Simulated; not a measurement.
# Zr4Br2S2, PBE: a self-consistent calculation at fixed positions

Program: an electronic-structure code (development build), plane waves with its own PAW datasets. The cell is a known structure type with other elements put in, at an estimated volume. It was generated, and needn't be a real material.

## Input

Lengths are in Å, energies in eV and positions fractional. Keys for the starting density, mixing and convergence are left out.

```yaml
crystal:
  lattice:
    - [1.920508, 3.326415, 0.0]
    - [-1.920508, 3.326415, 0.0]
    - [0.0, 0.0, 13.696911]
  atoms:
    - { symbol: Zr, position: [0.33333, 0.33334, 0.099] }
    - { symbol: Zr, position: [0.66666, 0.66667, 0.599] }
    - { symbol: Zr, position: [0.33333, 0.33334, 0.401] }
    - { symbol: Zr, position: [0.66667, 0.66667, 0.901] }
    - { symbol: Br, position: [0.0, 0.0, 0.0] }
    - { symbol: Br, position: [0.0, 0.0, 0.5] }
    - { symbol: S, position: [0.66667, 0.66666, 0.25] }
    - { symbol: S, position: [0.33334, 0.33333, 0.75] }
kpoints:
  mp_grid: { grid: [5, 5, 2], shift: [0.0, 0.0, 0.0] }
magnetization:
  spin_polarized: false
scf:
  occupations: { method: cold, width: 0.2443 }
  lower_state_search: "off"
hamiltonian:
  pseudopotentials: { kind: paw }
  xc: pbe
basis:
  ecutwfc: 420
```

## Result

- Free energy: -24108.3766 eV per cell, -3013.5471 eV per atom (its zero depends on the PAW datasets)
- Energy extrapolated to zero smearing: -24108.3549 eV per cell
- Valence electrons: 74
- k-points at the start of the run: 10
- Spin: not polarised

Electrons near each atom are the smooth valence density's integral over a sphere (radii in Å: Zr 1.40, Br 1.40, S 1.32). The spheres may overlap, only waves up to 11 Å⁻¹ are summed, and the values aren't ionic charges.

| Atom | Electrons |
|---|---|
| Zr 1 | 10.08 |
| Zr 2 | 10.08 |
| Zr 3 | 10.08 |
| Zr 4 | 10.08 |
| Br 5 | 6.64 |
| Br 6 | 6.64 |
| S 7 | 5.19 |
| S 8 | 5.19 |

Long-wave Fourier components of the smooth valence density, as its integral over the cell times exp(-iG·r), in electrons:

| h k l | d, Å | Re | Im |
|---|---|---|---|
| 0 0 2 | 6.848 | 14.4 | 0.00 |
| 0 0 4 | 3.424 | -7.92 | 0.00 |
| 1 0 0 | 3.326 | -9.75 | 0.00 |
| 0 1 0 | 3.326 | -9.75 | 0.00 |
| 1 1 0 | 3.326 | -9.75 | 0.00 |
| 1 0 1 | 3.232 | -7.72 | 0.00 |
| 1 0 -1 | 3.232 | 7.72 | 0.00 |
| 0 1 1 | 3.232 | -7.72 | 0.00 |
| 0 1 -1 | 3.232 | 7.72 | 0.00 |
| 1 1 1 | 3.232 | 7.72 | 0.00 |
| 1 1 -1 | 3.232 | -7.72 | 0.00 |
| 0 1 2 | 2.992 | 4.14 | 0.00 |
| 0 1 -2 | 2.992 | 4.14 | 0.00 |
| 1 0 2 | 2.992 | 4.14 | 0.00 |

This state isn't known to be the ground state.
